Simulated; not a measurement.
# O2Sm2S, r2SCAN: a self-consistent calculation at fixed positions

Program: an electronic-structure code (development build), plane waves with its own PAW datasets. The cell is a slab in vacuum. It was generated, and needn't be a real material.

## Input

Lengths are in Å, energies in eV and positions fractional. Keys for the starting density, mixing and convergence are left out.

```yaml
crystal:
  lattice:
    - [3.790722, 0.0, 0.0]
    - [1.99136, -3.224392, 0.0]
    - [0.0, 0.0, 16.28625]
  atoms:
    - { symbol: O, position: [0.673116, 0.679716, 0.04416] }
    - { symbol: O, position: [0.286747, 0.310662, 0.366797] }
    - { symbol: Sm, position: [0.706612, 0.66052, 0.307464] }
    - { symbol: Sm, position: [0.333935, 0.36811, 0.098956] }
    - { symbol: S, position: [0.998836, 0.058876, 0.201158] }
kpoints:
  mp_grid: { grid: [6, 6, 1], shift: [0.0, 0.0, 0.0] }
magnetization:
  spin_polarized: true
scf:
  occupations: { method: cold, width: 0.2499 }
hamiltonian:
  pseudopotentials: { kind: paw }
  xc: r2scan
basis:
  ecutwfc: 500
```

## Result

- Free energy: -18567.2869 eV per cell, -3713.4574 eV per atom (its zero depends on the PAW datasets)
- Energy extrapolated to zero smearing: -18567.2869 eV per cell
- Valence electrons: 50
- k-points at the start of the run: 20
- Spin: collinear
- Total spin moment of the cell: about 10.0 μB

Electrons near each atom are the smooth valence density's integral over a sphere (radii in Å: O 0.95, Sm 1.40, S 1.32). The spheres may overlap, only waves up to 11 Å⁻¹ are summed, and the values aren't ionic charges. The spin moments are the program's own, from other spheres that don't overlap.

| Atom | Electrons | Spin moment, μB |
|---|---|---|
| O 1 | 5.62 | -0.13 |
| O 2 | 5.64 | -0.13 |
| Sm 3 | 13.80 | 4.88 |
| Sm 4 | 13.72 | 4.96 |
| S 5 | 5.64 | -0.07 |

Long-wave Fourier components of the smooth valence density, as its integral over the cell times exp(-iG·r), in electrons:

| h k l | d, Å | Re | Im |
|---|---|---|---|
| 0 0 1 | 16.286 | 10.6 | -35.2 |
| 0 0 2 | 8.143 | -6.14 | -4.46 |
| 0 0 3 | 5.429 | 12.0 | -10.8 |
| 0 0 4 | 4.072 | -8.77 | -19.6 |
| 1 1 0 | 3.310 | -13.1 | -0.25 |
| 0 0 5 | 3.257 | -12.2 | 1.18 |
| 1 1 1 | 3.244 | -0.65 | 12.1 |
| 1 1 -1 | 3.244 | 2.01 | -4.77 |
| 1 0 0 | 3.225 | -7.42 | 0.53 |
| 0 1 0 | 3.224 | -12.2 | -0.21 |
| 1 0 1 | 3.164 | -2.03 | 1.32 |
| 1 0 -1 | 3.164 | -4.71 | -5.80 |
| 0 1 1 | 3.163 | -3.07 | 6.03 |
| 0 1 -1 | 3.163 | -3.36 | -8.71 |

This state isn't known to be the ground state. An open f shell has many self-consistent states, and a run often ends in a higher one.
